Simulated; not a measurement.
# Ba2B2O6Mg, a composed functional: a self-consistent calculation at fixed positions

Program: an electronic-structure code (development build), plane waves with its own PAW datasets. The cell is strained, with displaced atoms. It was generated, and needn't be a real material.

## Input

Lengths are in Å, energies in eV and positions fractional. Keys for the starting density, mixing and convergence are left out.

```yaml
crystal:
  lattice:
    - [2.712904, 4.615956, -0.022453]
    - [-2.649856, 4.579556, 0.019135]
    - [-0.063878, -3.067144, 5.452683]
  atoms:
    - { symbol: Ba, position: [0.234785, 0.233524, 0.685386] }
    - { symbol: Ba, position: [0.78235, 0.776938, 0.328657] }
    - { symbol: B, position: [0.394474, 0.424355, 0.236805] }
    - { symbol: B, position: [0.590938, 0.587913, 0.766098] }
    - { symbol: O, position: [0.262122, 0.696132, 0.232431] }
    - { symbol: O, position: [0.260685, 0.263899, 0.236267] }
    - { symbol: O, position: [0.71654, 0.23581, 0.223886] }
    - { symbol: O, position: [0.743912, 0.296417, 0.768609] }
    - { symbol: O, position: [0.282703, 0.735619, 0.762752] }
    - { symbol: O, position: [0.735384, 0.731653, 0.765918] }
    - { symbol: Mg, position: [0.993556, 0.017755, 0.003775] }
kpoints:
  mp_grid: { grid: [4, 4, 4], shift: [0.5, 0.5, 0.5] }
magnetization:
  spin_polarized: false
scf:
  occupations: { method: fermi_dirac }
  lower_state_search: "off"
hamiltonian:
  pseudopotentials: { kind: paw }
  xc:
    exchange: { pbe: { weight: 1.0, kappa: 0.595, mu: 0.1385 } }
    correlation: lyp
basis:
  ecutwfc: 420
```

## Result

- Free energy: -17319.0006 eV per cell, -1574.4546 eV per atom (its zero depends on the PAW datasets)
- Energy extrapolated to zero smearing: -17319.0006 eV per cell
- Valence electrons: 72
- k-points at the start of the run: 32
- Spin: not polarised

Electrons near each atom are the smooth valence density's integral over a sphere (radii in Å: Ba 1.40, B 1.15, O 0.95, Mg 1.40). The spheres may overlap, only waves up to 11 Å⁻¹ are summed, and the values aren't ionic charges.

| Atom | Electrons |
|---|---|
| Ba 1 | 7.43 |
| Ba 2 | 7.43 |
| B 3 | 5.57 |
| B 4 | 5.55 |
| O 5 | 5.98 |
| O 6 | 5.90 |
| O 7 | 5.77 |
| O 8 | 5.91 |
| O 9 | 5.83 |
| O 10 | 5.92 |
| Mg 11 | 9.46 |

Long-wave Fourier components of the smooth valence density, as the integral over the cell of the density times exp(-iG·r), in electrons:

| h k l | d, Å | Re | Im |
|---|---|---|---|
| 0 0 1 | 5.451 | 6.74 | 0.11 |
| 1 0 0 | 4.465 | 3.20 | 0.14 |
| 0 1 0 | 4.447 | 2.06 | -0.98 |
| 1 1 -1 | 4.426 | 1.51 | -0.67 |
| 1 0 -1 | 4.073 | 9.63 | 1.17 |
| 1 1 0 | 4.006 | 9.29 | 1.03 |
| 0 1 -1 | 3.990 | 9.70 | -0.43 |
| 0 1 1 | 3.077 | 1.78 | -2.47 |
| 1 1 -2 | 3.056 | 1.75 | -0.01 |
| 1 0 1 | 3.052 | 1.70 | 0.02 |
| 0 0 2 | 2.725 | -23.8 | -0.51 |
| 1 0 -2 | 2.695 | 16.7 | 0.91 |
| 1 -1 0 | 2.681 | 6.24 | 2.16 |
| 2 1 -1 | 2.677 | 6.36 | -1.32 |

This state isn't known to be the ground state.
